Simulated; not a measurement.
# TmSnRu4, a composed functional: a self-consistent calculation at fixed positions

Program: an electronic-structure code (development build), plane waves with its own PAW datasets. The cell is a known structure type with other elements put in, at an estimated volume. It was generated, and needn't be a real material.

## Input

Lengths are in Å, energies in eV and positions fractional. Keys for the starting density, mixing and convergence are left out.

```yaml
crystal:
  lattice:
    - [0.0, 3.674023, 3.674023]
    - [3.674023, 0.0, 3.674023]
    - [3.674023, 3.674023, 0.0]
  atoms:
    - { symbol: Tm, position: [0.75, 0.75, 0.75] }
    - { symbol: Sn, position: [0.0, 0.0, 0.0] }
    - { symbol: Ru, position: [0.37437, 0.37437, 0.37437] }
    - { symbol: Ru, position: [0.87689, 0.37437, 0.37437] }
    - { symbol: Ru, position: [0.37437, 0.37437, 0.87689] }
    - { symbol: Ru, position: [0.37437, 0.87689, 0.37437] }
kpoints:
  mp_grid: { grid: [4, 4, 4], shift: [0.0, 0.0, 0.0] }
magnetization:
  spin_polarized: false
scf:
  occupations: { method: fermi_dirac }
  lower_state_search: standard
hamiltonian:
  pseudopotentials: { kind: paw }
  xc: { exchange: r2scan, correlation: pbe }
basis:
  ecutwfc: 500
```

## Result

- Free energy: -42518.2988 eV per cell, -7086.3831 eV per atom (its zero depends on the PAW datasets)
- Energy extrapolated to zero smearing: -42518.0533 eV per cell
- Valence electrons: 101
- k-points at the start of the run: 36 (the crystal's symmetry wasn't imposed)
- Spin: not polarised

Electrons near each atom are the smooth valence density's integral over a sphere (radii in Å: Tm 1.40, Sn 1.40, Ru 1.40). The spheres may overlap, only waves up to 11 Å⁻¹ are summed, and the values aren't ionic charges.

| Atom | Electrons |
|---|---|
| Tm 1 | 21.05 |
| Sn 2 | 12.22 |
| Ru 3 | 15.40 |
| Ru 4 | 15.40 |
| Ru 5 | 15.40 |
| Ru 6 | 15.40 |

Long-wave Fourier components of the smooth valence density, as its integral over the cell times exp(-iG·r), in electrons:

| h k l | d, Å | Re | Im |
|---|---|---|---|
| 0 0 1 | 4.242 | -6.85 | 1.02 |
| 0 1 0 | 4.242 | -6.85 | 1.02 |
| 1 0 0 | 4.242 | -6.85 | 1.02 |
| 1 1 1 | 4.242 | -6.85 | -1.02 |
| 0 1 1 | 3.674 | -8.39 | 0.00 |
| 1 0 1 | 3.674 | -8.39 | 0.00 |
| 1 1 0 | 3.674 | -8.39 | 0.00 |
| 0 1 -1 | 2.598 | 21.4 | 0.00 |
| 1 0 -1 | 2.598 | 21.4 | 0.00 |
| 1 1 2 | 2.598 | 21.4 | 0.00 |
| 1 2 1 | 2.598 | 21.4 | 0.00 |
| 1 -1 0 | 2.598 | 21.4 | 0.00 |
| 2 1 1 | 2.598 | 21.4 | 0.00 |
| 0 1 2 | 2.216 | 15.6 | -22.3 |

This state isn't known to be the ground state.
